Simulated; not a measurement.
# CdSc3, revPBE: a self-consistent calculation at fixed positions

Program: an electronic-structure code (development build), plane waves with its own PAW datasets. The cell is a known structure type with other elements put in, then strained and with its atoms displaced. It was generated, and needn't be a real material.

## Input

Lengths are in Å, energies in eV and positions fractional. Keys for the starting density, mixing and convergence are left out.

```yaml
crystal:
  lattice:
    - [4.309134, 0.013867, 0.060648]
    - [0.013867, 4.313859, -0.055104]
    - [0.060648, -0.055104, 4.176349]
  atoms:
    - { symbol: Cd, position: [0.009536, 0.00647, 0.000505] }
    - { symbol: Sc, position: [0.990419, 0.508648, 0.490642] }
    - { symbol: Sc, position: [0.518441, 0.987985, 0.506899] }
    - { symbol: Sc, position: [0.499206, 0.494178, 0.01941] }
kpoints:
  mp_grid: { grid: [4, 4, 4], shift: [0.0, 0.5, 0.0] }
magnetization:
  spin_polarized: false
scf:
  occupations: { method: methfessel_paxton, width: 0.0193 }
  lower_state_search: "off"
hamiltonian:
  pseudopotentials: { kind: paw }
  xc: revpbe
basis:
  ecutwfc: 420
```

## Result

- Free energy: -14676.6218 eV per cell, -3669.1555 eV per atom (its zero depends on the PAW datasets)
- Energy extrapolated to zero smearing: -14676.6218 eV per cell
- Valence electrons: 53
- k-points at the start of the run: 32
- Spin: not polarised

Electrons near each atom are the smooth valence density's integral over a sphere (radii in Å: Cd 1.40, Sc 1.40). The spheres may overlap, only waves up to 11 Å⁻¹ are summed, and the values aren't ionic charges.

| Atom | Electrons |
|---|---|
| Cd 1 | 19.08 |
| Sc 2 | 9.71 |
| Sc 3 | 9.70 |
| Sc 4 | 9.71 |

Long-wave Fourier components of the smooth valence density, as its integral over the cell times exp(-iG·r), in electrons:

| h k l | d, Å | Re | Im |
|---|---|---|---|
| 0 1 0 | 4.313 | 8.15 | 0.10 |
| 1 0 0 | 4.308 | 8.17 | 0.42 |
| 0 0 1 | 4.174 | 8.07 | -1.16 |
| 1 1 0 | 3.058 | 7.19 | -0.90 |
| 1 0 1 | 3.042 | 7.21 | -1.87 |
| 0 1 -1 | 3.039 | 7.31 | -2.98 |
| 1 -1 0 | 3.037 | 7.38 | 0.02 |
| 0 1 1 | 2.961 | 7.15 | -0.23 |
| 1 0 -1 | 2.955 | 7.13 | -2.00 |
| 1 -1 1 | 2.502 | 27.3 | -1.40 |
| 1 1 1 | 2.469 | 27.1 | -1.71 |
| 1 1 -1 | 2.465 | 27.0 | -0.52 |
| 1 -1 -1 | 2.412 | 26.4 | -0.18 |
| 0 2 0 | 2.156 | 23.5 | -0.30 |

This state isn't known to be the ground state.
